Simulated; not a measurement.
# Lu2Si2H2, BLYP: a self-consistent calculation at fixed positions

Program: an electronic-structure code (development build), plane waves with its own PAW datasets. The cell is a known structure type with other elements put in, then strained and with its atoms displaced. It was generated, and needn't be a real material.

## Input

Lengths are in Å, energies in eV and positions fractional. Keys for the starting density, mixing and convergence are left out.

```yaml
crystal:
  lattice:
    - [1.925516, 3.452418, 0.095113]
    - [-1.923905, 3.451488, 0.012782]
    - [0.137978, 0.104396, 7.076324]
  atoms:
    - { symbol: Lu, position: [0.077595, 0.979276, 0.996085] }
    - { symbol: Lu, position: [0.916139, 0.017385, 0.487407] }
    - { symbol: Si, position: [0.356921, 0.321458, 0.287168] }
    - { symbol: Si, position: [0.356076, 0.351279, 0.691234] }
    - { symbol: H, position: [0.643434, 0.692307, 0.236082] }
    - { symbol: H, position: [0.609198, 0.686221, 0.771223] }
kpoints:
  mp_grid: { grid: [5, 5, 3], shift: [0.5, 0.0, 0.0] }
magnetization:
  spin_polarized: false
scf:
  occupations: { method: gaussian, width: 0.0497 }
  lower_state_search: "off"
hamiltonian:
  pseudopotentials: { kind: paw }
  xc: blyp
basis:
  ecutwfc: 420
```

## Result

- Free energy: -30819.4107 eV per cell, -5136.5684 eV per atom (its zero depends on the PAW datasets)
- Energy extrapolated to zero smearing: -30819.4085 eV per cell
- Valence electrons: 60
- k-points at the start of the run: 38
- Spin: not polarised

Electrons near each atom are the smooth valence density's integral over a sphere (radii in Å: Lu 1.40, Si 1.40, H 0.66). The spheres may overlap, only waves up to 11 Å⁻¹ are summed, and the values aren't ionic charges.

| Atom | Electrons |
|---|---|
| Lu 1 | 22.79 |
| Lu 2 | 23.37 |
| Si 3 | 3.51 |
| Si 4 | 3.54 |
| H 5 | 0.54 |
| H 6 | 0.57 |

Long-wave Fourier components of the smooth valence density, as its integral over the cell times exp(-iG·r), in electrons:

| h k l | d, Å | Re | Im |
|---|---|---|---|
| 0 0 1 | 7.069 | -1.71 | -1.37 |
| 0 0 2 | 3.535 | 32.9 | 3.58 |
| 1 1 0 | 3.451 | 32.7 | 2.88 |
| 0 1 0 | 3.361 | 34.3 | -0.94 |
| 1 0 0 | 3.360 | 29.0 | -0.71 |
| 1 1 1 | 3.139 | 1.22 | -14.7 |
| 1 0 1 | 3.096 | 1.67 | -17.3 |
| 1 1 -1 | 3.065 | -0.31 | -13.5 |
| 0 1 -1 | 3.060 | 0.60 | 6.06 |
| 0 1 1 | 3.011 | -0.23 | 3.73 |
| 1 0 -1 | 2.977 | -0.26 | -15.1 |
| 1 1 2 | 2.507 | 28.4 | 3.90 |
| 1 0 2 | 2.499 | 26.7 | 3.01 |
| 0 1 -2 | 2.462 | 30.5 | -3.24 |

This state isn't known to be the ground state.
